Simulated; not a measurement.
# SnYAu, r2SCAN: a self-consistent calculation at fixed positions

Program: an electronic-structure code (development build), plane waves with its own PAW datasets. The cell is a known structure type with other elements put in, at an estimated volume. It was generated, and needn't be a real material.

## Input

Lengths are in Å, energies in eV and positions fractional. Keys for the starting density, mixing and convergence are left out.

```yaml
crystal:
  lattice:
    - [0.0, 3.333868, 3.333868]
    - [3.333868, 0.0, 3.333868]
    - [3.333868, 3.333868, 0.0]
  atoms:
    - { symbol: Sn, position: [0.0, 0.0, 0.0] }
    - { symbol: "Y", position: [0.5, 0.5, 0.5] }
    - { symbol: Au, position: [0.25, 0.25, 0.25] }
kpoints:
  mp_grid: { grid: [5, 5, 5], shift: [0.0, 0.0, 0.0] }
magnetization:
  spin_polarized: false
scf:
  occupations: { method: methfessel_paxton, width: 0.0651 }
  lower_state_search: "off"
hamiltonian:
  pseudopotentials: { kind: paw }
  xc: r2scan
basis:
  ecutwfc: 500
```

## Result

- Free energy: -23064.7521 eV per cell, -7688.2507 eV per atom (its zero depends on the PAW datasets)
- Energy extrapolated to zero smearing: -23064.7521 eV per cell
- Valence electrons: 44
- k-points at the start of the run: 10
- Spin: not polarised

Electrons near each atom are the smooth valence density's integral over a sphere (radii in Å: Sn 1.40, Y 1.40, Au 1.40). The spheres may overlap, only waves up to 11 Å⁻¹ are summed, and the values aren't ionic charges.

| Atom | Electrons |
|---|---|
| Sn 1 | 12.32 |
| Y 2 | 8.88 |
| Au 3 | 18.07 |

Long-wave Fourier components of the smooth valence density, as the integral over the cell of the density times exp(-iG·r), in electrons:

| h k l | d, Å | Re | Im |
|---|---|---|---|
| 0 1 0 | 3.850 | 3.18 | -14.1 |
| 1 0 0 | 3.850 | 3.18 | -14.1 |
| 1 1 1 | 3.850 | 3.18 | 14.1 |
| 0 0 1 | 3.850 | 3.18 | -14.1 |
| 1 1 0 | 3.334 | 1.96 | 0.00 |
| 0 1 1 | 3.334 | 1.96 | 0.00 |
| 1 0 1 | 3.334 | 1.96 | 0.00 |
| 1 2 1 | 2.357 | 19.1 | 0.00 |
| 1 -1 0 | 2.357 | 19.1 | 0.00 |
| 2 1 1 | 2.357 | 19.1 | 0.00 |
| 0 1 -1 | 2.357 | 19.1 | 0.00 |
| 1 0 -1 | 2.357 | 19.1 | 0.00 |
| 1 1 2 | 2.357 | 19.1 | 0.00 |
| 0 2 1 | 2.010 | 2.34 | 6.96 |

This state isn't known to be the ground state.
